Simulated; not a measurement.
# O8Tb2As2, PBE: a self-consistent calculation at fixed positions

Program: an electronic-structure code (development build), plane waves with its own PAW datasets. The cell is strained, with displaced atoms. It was generated, and needn't be a real material.

## Input

Lengths are in Å, energies in eV and positions fractional. Keys for the starting density, mixing and convergence are left out.

```yaml
crystal:
  lattice:
    - [0.018846, 5.300225, 3.370696]
    - [0.023007, -5.152318, 3.137711]
    - [4.873532, -0.07606, -3.22083]
  atoms:
    - { symbol: O, position: [0.508195, 0.330681, 0.171277] }
    - { symbol: O, position: [0.138586, 0.316214, 0.810525] }
    - { symbol: O, position: [0.664847, 0.842263, 0.179443] }
    - { symbol: O, position: [0.6827, 0.502713, 0.816352] }
    - { symbol: O, position: [0.238183, 0.917329, 0.322656] }
    - { symbol: O, position: [0.624, 0.947712, 0.704891] }
    - { symbol: O, position: [0.058376, 0.371519, 0.309747] }
    - { symbol: O, position: [0.106244, 0.768008, 0.687326] }
    - { symbol: Tb, position: [0.001857, 0.995722, 0.997383] }
    - { symbol: Tb, position: [0.733327, 0.245389, 0.489092] }
    - { symbol: As, position: [0.513319, 0.507803, 0.004462] }
    - { symbol: As, position: [0.251574, 0.758843, 0.488892] }
kpoints:
  mp_grid: { grid: [4, 4, 4], shift: [0.5, 0.0, 0.5] }
magnetization:
  spin_polarized: false
scf:
  occupations: { method: fermi_dirac }
  lower_state_search: "off"
hamiltonian:
  pseudopotentials: { kind: paw }
  xc: pbe
basis:
  ecutwfc: 420
```

## Result

- Free energy: -34133.7652 eV per cell, -2844.4804 eV per atom (its zero depends on the PAW datasets)
- Energy extrapolated to zero smearing: -34132.8981 eV per cell
- Valence electrons: 116
- k-points at the start of the run: 32
- Spin: not polarised

Electrons near each atom are the smooth valence density's integral over a sphere (radii in Å: O 0.95, Tb 1.40, As 1.40). The spheres may overlap, only waves up to 11 Å⁻¹ are summed, and the values aren't ionic charges.

| Atom | Electrons |
|---|---|
| O 1 | 5.86 |
| O 2 | 5.64 |
| O 3 | 5.86 |
| O 4 | 5.75 |
| O 5 | 5.97 |
| O 6 | 5.66 |
| O 7 | 5.66 |
| O 8 | 5.78 |
| Tb 9 | 16.77 |
| Tb 10 | 16.75 |
| As 11 | 16.70 |
| As 12 | 16.56 |

Long-wave Fourier components of the smooth valence density, as its integral over the cell times exp(-iG·r), in electrons:

| h k l | d, Å | Re | Im |
|---|---|---|---|
| 1 -1 0 | 5.222 | -0.21 | -2.37 |
| 1 0 0 | 4.907 | 0.17 | 2.45 |
| 0 0 1 | 4.894 | 1.22 | -1.27 |
| 1 0 -1 | 4.861 | 1.79 | -0.33 |
| 0 1 0 | 4.760 | 3.33 | -1.01 |
| 0 1 -1 | 4.713 | -0.03 | 1.42 |
| 1 -1 -1 | 3.573 | 54.3 | 0.15 |
| 1 -1 1 | 3.569 | 54.0 | 1.66 |
| 1 1 -1 | 3.252 | 0.15 | -0.32 |
| 2 -1 0 | 2.985 | -5.33 | 7.55 |
| 2 -1 -1 | 2.975 | -6.19 | -6.12 |
| 1 -2 0 | 2.886 | -8.11 | 5.30 |
| 1 -2 1 | 2.874 | -5.35 | -5.75 |
| 1 0 1 | 2.837 | -4.42 | 7.27 |

This state isn't known to be the ground state.
